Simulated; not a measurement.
# SiTa4S8, r2SCAN: a self-consistent calculation at fixed positions

Program: an electronic-structure code (development build), plane waves with its own PAW datasets. The cell is a known structure type with other elements put in, at an estimated volume. It was generated, and needn't be a real material.

## Input

Lengths are in Å, energies in eV and positions fractional. Keys for the starting density, mixing and convergence are left out.

```yaml
crystal:
  lattice:
    - [0.0, 4.891519, 4.891519]
    - [4.891519, 0.0, 4.891519]
    - [4.891519, 4.891519, 0.0]
  atoms:
    - { symbol: Si, position: [0.0, 0.0, 0.0] }
    - { symbol: Ta, position: [0.60247, 0.60247, 0.60247] }
    - { symbol: Ta, position: [0.19259, 0.60247, 0.60247] }
    - { symbol: Ta, position: [0.60247, 0.60247, 0.19259] }
    - { symbol: Ta, position: [0.60247, 0.19259, 0.60247] }
    - { symbol: S, position: [0.3643, 0.3643, 0.3643] }
    - { symbol: S, position: [0.9071, 0.3643, 0.3643] }
    - { symbol: S, position: [0.3643, 0.3643, 0.9071] }
    - { symbol: S, position: [0.3643, 0.9071, 0.3643] }
    - { symbol: S, position: [0.8646, 0.8646, 0.8646] }
    - { symbol: S, position: [0.4062, 0.8646, 0.8646] }
    - { symbol: S, position: [0.8646, 0.8646, 0.4062] }
    - { symbol: S, position: [0.8646, 0.4062, 0.8646] }
kpoints:
  mp_grid: { grid: [3, 3, 3], shift: [0.0, 0.0, 0.0] }
magnetization:
  spin_polarized: false
scf:
  occupations: { method: fermi_dirac }
  lower_state_search: "off"
hamiltonian:
  pseudopotentials: { kind: paw }
  xc: r2scan
basis:
  ecutwfc: 500
```

## Result

- Free energy: -47675.7574 eV per cell, -3667.3660 eV per atom (its zero depends on the PAW datasets)
- Energy extrapolated to zero smearing: -47675.6532 eV per cell
- Valence electrons: 104
- k-points at the start of the run: 4
- Spin: not polarised

Electrons near each atom are the smooth valence density's integral over a sphere (radii in Å: Si 1.40, Ta 1.40, S 1.32). The spheres may overlap, only waves up to 11 Å⁻¹ are summed, and the values aren't ionic charges.

| Atom | Electrons |
|---|---|
| Si 1 | 3.37 |
| Ta 2 | 11.56 |
| Ta 3 | 11.56 |
| Ta 4 | 11.56 |
| Ta 5 | 11.56 |
| S 6 | 5.65 |
| S 7 | 5.65 |
| S 8 | 5.65 |
| S 9 | 5.65 |
| S 10 | 5.52 |
| S 11 | 5.52 |
| S 12 | 5.52 |
| S 13 | 5.52 |

Long-wave Fourier components of the smooth valence density, as its integral over the cell times exp(-iG·r), in electrons:

| h k l | d, Å | Re | Im |
|---|---|---|---|
| 0 0 1 | 5.648 | -18.9 | 8.87 |
| 0 1 0 | 5.648 | -18.9 | 8.87 |
| 1 0 0 | 5.648 | -18.9 | 8.87 |
| 1 1 1 | 5.648 | -18.9 | -8.87 |
| 0 1 1 | 4.891 | 8.76 | 0.00 |
| 1 0 1 | 4.891 | 8.76 | 0.00 |
| 1 1 0 | 4.891 | 8.76 | 0.00 |
| 1 1 2 | 3.459 | 4.16 | 0.00 |
| 1 2 1 | 3.459 | 4.16 | 0.00 |
| 1 -1 0 | 3.459 | 4.16 | 0.00 |
| 2 1 1 | 3.459 | 4.16 | 0.00 |
| 0 1 -1 | 3.459 | 4.16 | 0.00 |
| 1 0 -1 | 3.459 | 4.16 | 0.00 |
| 2 2 1 | 2.950 | 6.62 | -8.68 |

This state isn't known to be the ground state.
